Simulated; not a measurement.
# Gd4Mn4Si4, PBE: a self-consistent calculation at fixed positions

Program: an electronic-structure code (development build), plane waves with its own PAW datasets. The cell matches entry 1521339 of the Crystallography Open Database, at 1.013 times its volume per atom.

## Input

Lengths are in Å, energies in eV and positions fractional. Keys for the starting density, mixing and convergence are left out.

```yaml
crystal:
  lattice:
    - [4.03390241, 4.03390241, 0.0]
    - [4.03390241, -4.03390241, 0.0]
    - [0.0, 0.0, 7.19191765]
  atoms:
    - { symbol: Gd, position: [0.25, 0.0, 0.661] }
    - { symbol: Gd, position: [0.75, 0.5, 0.661] }
    - { symbol: Gd, position: [0.25, 0.5, 0.339] }
    - { symbol: Gd, position: [0.75, 0.0, 0.339] }
    - { symbol: Mn, position: [0.0, 0.75, 0.0] }
    - { symbol: Mn, position: [0.5, 0.25, 0.0] }
    - { symbol: Mn, position: [0.0, 0.25, 0.0] }
    - { symbol: Mn, position: [0.5, 0.75, 0.0] }
    - { symbol: Si, position: [0.25, 0.0, 0.22] }
    - { symbol: Si, position: [0.75, 0.5, 0.22] }
    - { symbol: Si, position: [0.25, 0.5, 0.78] }
    - { symbol: Si, position: [0.75, 0.0, 0.78] }
kpoints:
  mp_grid: { grid: [3, 3, 3], shift: [0.0, 0.0, 0.5] }
magnetization:
  spin_polarized: true
scf:
  occupations: { method: fermi_dirac }
hamiltonian:
  pseudopotentials: { kind: paw }
  xc: pbe
basis:
  ecutwfc: 420
```

## Result

- Free energy: -55474.0762 eV per cell, -4622.8397 eV per atom (its zero depends on the PAW datasets)
- Energy extrapolated to zero smearing: -55473.9148 eV per cell
- Valence electrons: 148
- k-points at the start of the run: 14 (the crystal's symmetry wasn't imposed)
- Spin: collinear
- Total spin moment of the cell: about 30.3 μB

Electrons near each atom are the smooth valence density's integral over a sphere (radii in Å: Gd 1.40, Mn 1.40, Si 1.40). The spheres may overlap, only waves up to 11 Å⁻¹ are summed, and the values aren't ionic charges. The spin moments are the program's own, from other spheres that don't overlap.

| Atom | Electrons | Spin moment, μB |
|---|---|---|
| Gd 1 | 15.77 | 7.12 |
| Gd 2 | 15.77 | 7.12 |
| Gd 3 | 15.77 | 7.12 |
| Gd 4 | 15.77 | 7.12 |
| Mn 5 | 14.41 | 2.99 |
| Mn 6 | 14.41 | 2.99 |
| Mn 7 | 14.43 | -2.92 |
| Mn 8 | 14.43 | -2.92 |
| Si 9 | 3.50 | -0.03 |
| Si 10 | 3.50 | -0.03 |
| Si 11 | 3.50 | -0.03 |
| Si 12 | 3.50 | -0.03 |

Long-wave Fourier components of the smooth valence density, as its integral over the cell times exp(-iG·r), in electrons:

| h k l | d, Å | Re | Im |
|---|---|---|---|
| 0 0 1 | 7.192 | 24.3 | 0.00 |
| 1 1 0 | 4.034 | 0.00 | 0.03 |
| 1 -1 0 | 4.034 | 0.00 | -0.03 |
| 0 0 2 | 3.596 | 18.3 | 0.00 |
| 1 1 1 | 3.518 | 33.5 | -0.06 |
| 1 1 -1 | 3.518 | -33.5 | -0.06 |
| 1 -1 1 | 3.518 | 33.5 | 0.06 |
| 1 -1 -1 | 3.518 | -33.5 | 0.06 |
| 0 2 0 | 2.852 | 3.27 | 0.00 |
| 2 0 0 | 2.852 | -3.26 | 0.00 |
| 1 1 2 | 2.684 | -34.7 | 0.01 |
| 1 1 -2 | 2.684 | 34.7 | 0.01 |
| 1 -1 2 | 2.684 | -34.7 | -0.01 |
| 1 -1 -2 | 2.684 | 34.7 | -0.01 |

This state isn't known to be the ground state.
